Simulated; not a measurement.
# BiFeCs2Cl6, Hartree-Fock: a self-consistent calculation at fixed positions

Program: an electronic-structure code (development build), plane waves with its own PAW datasets. The cell is a known structure type with other elements put in, at an estimated volume. It was generated, and needn't be a real material.

## Input

Lengths are in Å, energies in eV and positions fractional. Keys for the starting density, mixing and convergence are left out.

```yaml
crystal:
  lattice:
    - [0.0, 5.318736, 5.318736]
    - [5.318736, 0.0, 5.318736]
    - [5.318736, 5.318736, 0.0]
  atoms:
    - { symbol: Bi, position: [0.0, 0.0, 0.0] }
    - { symbol: Fe, position: [0.5, 0.5, 0.5] }
    - { symbol: Cs, position: [0.75, 0.75, 0.75] }
    - { symbol: Cs, position: [0.25, 0.25, 0.25] }
    - { symbol: Cl, position: [0.7522, 0.7522, 0.2478] }
    - { symbol: Cl, position: [0.2478, 0.2478, 0.7522] }
    - { symbol: Cl, position: [0.2478, 0.7522, 0.7522] }
    - { symbol: Cl, position: [0.7522, 0.2478, 0.2478] }
    - { symbol: Cl, position: [0.7522, 0.2478, 0.7522] }
    - { symbol: Cl, position: [0.2478, 0.7522, 0.2478] }
kpoints:
  mp_grid: { grid: [2, 2, 2], shift: [0, 0, 0] }
magnetization:
  spin_polarized: false
scf:
  occupations: { method: fermi_dirac }
hamiltonian:
  pseudopotentials: { kind: paw }
  xc: hf
basis:
  ecutwfc: 420
```

## Result

The hybrid ran on the mesh above. Its free energy and density were then corrected to a 3×3×3 mesh, by adding the change that a PBE run showed between the two meshes.

- Free energy: -34319.2302 eV per cell, -3431.9230 eV per atom (its zero depends on the PAW datasets)
- Valence electrons: 91
- k-points at the start of the run: 3
- Spin: not polarised

Electrons near each atom are the smooth valence density's integral over a sphere (radii in Å: Bi 1.40, Fe 1.40, Cs 1.40, Cl 1.28). The spheres may overlap, only waves up to 11 Å⁻¹ are summed, and the values aren't ionic charges.

| Atom | Electrons |
|---|---|
| Bi 1 | 12.62 |
| Fe 2 | 14.67 |
| Cs 3 | 6.65 |
| Cs 4 | 6.65 |
| Cl 5 | 6.30 |
| Cl 6 | 6.30 |
| Cl 7 | 6.30 |
| Cl 8 | 6.30 |
| Cl 9 | 6.30 |
| Cl 10 | 6.30 |

Long-wave Fourier components of the smooth valence density, as its integral over the cell times exp(-iG·r), in electrons:

| h k l | d, Å | Re | Im |
|---|---|---|---|
| 0 0 1 | 6.141 | -1.55 | 0.00 |
| 0 1 0 | 6.141 | -1.55 | 0.00 |
| 1 0 0 | 6.141 | -1.55 | 0.00 |
| 1 1 1 | 6.141 | -1.55 | 0.00 |
| 0 1 1 | 5.319 | 24.9 | 0.00 |
| 1 0 1 | 5.319 | 24.9 | 0.00 |
| 1 1 0 | 5.319 | 24.9 | 0.00 |
| 0 1 -1 | 3.761 | 21.3 | 0.00 |
| 1 0 -1 | 3.761 | 21.3 | 0.00 |
| 1 1 2 | 3.761 | 21.3 | 0.00 |
| 1 2 1 | 3.761 | 21.3 | 0.00 |
| 1 -1 0 | 3.761 | 21.3 | 0.00 |
| 2 1 1 | 3.761 | 21.3 | 0.00 |
| 0 1 2 | 3.207 | -3.40 | 0.00 |

This state isn't known to be the ground state.
